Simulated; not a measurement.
# Al2S8P2F6SnCu, PBE: a self-consistent calculation at fixed positions

Program: an electronic-structure code (development build), plane waves with its own PAW datasets. The cell is a stack of two films. It was generated, and needn't be a real material.

## Input

Lengths are in Å, energies in eV and positions fractional. Keys for the starting density, mixing and convergence are left out.

```yaml
crystal:
  lattice:
    - [5.512324, -0.026563, -0.010095]
    - [-0.01841, 5.354874, -0.074993]
    - [-0.025287, -0.192518, 13.796952]
  atoms:
    - { symbol: Al, position: [0.529426, 0.47404, 0.191693] }
    - { symbol: S, position: [0.223021, 0.747305, 0.605961] }
    - { symbol: S, position: [0.841477, 0.218067, 0.621638] }
    - { symbol: S, position: [0.208883, 0.180329, 0.437275] }
    - { symbol: S, position: [0.831547, 0.755403, 0.447408] }
    - { symbol: Al, position: [0.026484, 0.472937, 0.508907] }
    - { symbol: S, position: [0.730006, 0.262382, 0.272652] }
    - { symbol: S, position: [0.292055, 0.679716, 0.255949] }
    - { symbol: S, position: [0.764323, 0.660046, 0.07909] }
    - { symbol: S, position: [0.275609, 0.305535, 0.070032] }
    - { symbol: P, position: [0.013228, 0.977737, 0.53107] }
    - { symbol: P, position: [0.031378, 0.48284, 0.1863] }
    - { symbol: F, position: [0.357631, 0.947963, 0.932168] }
    - { symbol: F, position: [0.778237, 0.303685, 0.879765] }
    - { symbol: F, position: [0.127841, 0.022375, 0.754631] }
    - { symbol: F, position: [0.603131, 0.723312, 0.758117] }
    - { symbol: Sn, position: [0.07094, 0.12289, 0.909738] }
    - { symbol: Cu, position: [0.608197, 0.652412, 0.897811] }
    - { symbol: F, position: [0.8639, 0.821052, 0.935705] }
    - { symbol: F, position: [0.324553, 0.435611, 0.879034] }
kpoints:
  mp_grid: { grid: [3, 4, 2], shift: [0.5, 0.0, 0.5] }
magnetization:
  spin_polarized: false
scf:
  occupations: { method: fermi_dirac }
  lower_state_search: "off"
hamiltonian:
  pseudopotentials: { kind: paw }
  xc: pbe
basis:
  ecutwfc: 420
```

## Result

- Free energy: -27300.1396 eV per cell, -1365.0070 eV per atom (its zero depends on the PAW datasets)
- Energy extrapolated to zero smearing: -27300.0087 eV per cell
- Valence electrons: 139
- k-points at the start of the run: 12
- Spin: not polarised

Electrons near each atom are the smooth valence density's integral over a sphere (radii in Å: Al 1.40, S 1.32, P 1.39, F 0.96, Sn 1.40, Cu 1.40). The spheres may overlap, only waves up to 11 Å⁻¹ are summed, and the values aren't ionic charges.

| Atom | Electrons |
|---|---|
| Al 1 | 3.48 |
| S 2 | 5.49 |
| S 3 | 5.42 |
| S 4 | 5.62 |
| S 5 | 5.78 |
| Al 6 | 3.02 |
| S 7 | 5.42 |
| S 8 | 5.70 |
| S 9 | 5.33 |
| S 10 | 5.31 |
| P 11 | 6.10 |
| P 12 | 4.84 |
| F 13 | 6.76 |
| F 14 | 6.71 |
| F 15 | 6.60 |
| F 16 | 6.59 |
| Sn 17 | 12.56 |
| Cu 18 | 19.11 |
| F 19 | 6.82 |
| F 20 | 6.67 |

Long-wave Fourier components of the smooth valence density, as its integral over the cell times exp(-iG·r), in electrons:

| h k l | d, Å | Re | Im |
|---|---|---|---|
| 0 0 1 | 13.793 | 34.8 | 28.5 |
| 0 0 2 | 6.896 | 12.9 | 36.5 |
| 1 0 0 | 5.512 | 6.07 | 3.69 |
| 0 1 0 | 5.353 | -2.43 | 10.3 |
| 1 0 -1 | 5.125 | -10.0 | 8.36 |
| 1 0 1 | 5.112 | -16.8 | 3.28 |
| 0 1 -1 | 5.038 | -0.41 | -5.99 |
| 0 1 1 | 4.944 | -15.9 | 15.2 |
| 0 0 3 | 4.598 | -17.0 | 37.5 |
| 1 0 -2 | 4.314 | 14.9 | 9.61 |
| 1 0 2 | 4.298 | 0.94 | -8.60 |
| 0 1 -2 | 4.287 | 9.60 | 0.27 |
| 0 1 2 | 4.173 | 2.41 | 3.14 |
| 1 -1 0 | 3.856 | 33.6 | 5.75 |

This state isn't known to be the ground state.
